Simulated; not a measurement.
# TmPb3, a composed functional: a self-consistent calculation at fixed positions

Program: an electronic-structure code (development build), plane waves with its own PAW datasets. The cell matches entry 1522333 of the Crystallography Open Database, at 0.992 times its volume per atom.

## Input

Lengths are in Å, energies in eV and positions fractional. Keys for the starting density, mixing and convergence are left out.

```yaml
crystal:
  lattice:
    - [4.781785, 0.0, 0.0]
    - [0.0, 4.781785, 0.0]
    - [0.0, 0.0, 4.781785]
  atoms:
    - { symbol: Tm, position: [0.0, 0.0, 0.0] }
    - { symbol: Pb, position: [0.0, 0.5, 0.5] }
    - { symbol: Pb, position: [0.5, 0.0, 0.5] }
    - { symbol: Pb, position: [0.5, 0.5, 0.0] }
kpoints:
  mp_grid: { grid: [2, 2, 2], shift: [0, 0, 0] }
magnetization:
  spin_polarized: false
scf:
  occupations: { method: fermi_dirac }
hamiltonian:
  pseudopotentials: { kind: paw }
  xc: { exchange: pbe, correlation: pbe, exx: { coeff: 0.376 } }
basis:
  ecutwfc: 420
```

## Result

The hybrid ran on the mesh above. Its free energy and density were then corrected to a 4×4×4 mesh, by adding the change that a PBE run showed between the two meshes.

- Free energy: -48628.1827 eV per cell, -12157.0457 eV per atom (its zero depends on the PAW datasets)
- Valence electrons: 65
- Spin: not polarised

Electrons near each atom are the smooth valence density's integral over a sphere (radii in Å: Tm 1.40, Pb 1.40). The spheres may overlap, only waves up to 11 Å⁻¹ are summed, and the values aren't ionic charges.

| Atom | Electrons |
|---|---|
| Tm 1 | 20.61 |
| Pb 2 | 12.07 |
| Pb 3 | 12.03 |
| Pb 4 | 12.07 |

Long-wave Fourier components of the smooth valence density, as its integral over the cell times exp(-iG·r), in electrons:

| h k l | d, Å | Re | Im |
|---|---|---|---|
| 0 0 1 | 4.782 | 8.50 | 0.00 |
| 0 1 0 | 4.782 | 8.39 | 0.00 |
| 1 0 0 | 4.782 | 8.46 | 0.00 |
| 0 1 1 | 3.381 | 8.12 | 0.00 |
| 0 1 -1 | 3.381 | 8.12 | 0.00 |
| 1 0 1 | 3.381 | 8.05 | 0.00 |
| 1 0 -1 | 3.381 | 8.07 | 0.00 |
| 1 1 0 | 3.381 | 8.08 | 0.00 |
| 1 -1 0 | 3.381 | 8.08 | 0.00 |
| 1 1 1 | 2.761 | 35.3 | 0.00 |
| 1 1 -1 | 2.761 | 35.3 | 0.00 |
| 1 -1 1 | 2.761 | 35.3 | 0.00 |
| 1 -1 -1 | 2.761 | 35.3 | 0.00 |
| 0 0 2 | 2.391 | 30.3 | 0.00 |

A later search on this cell and these settings reached a state 144 meV per atom lower, so the state above isn't the ground state.
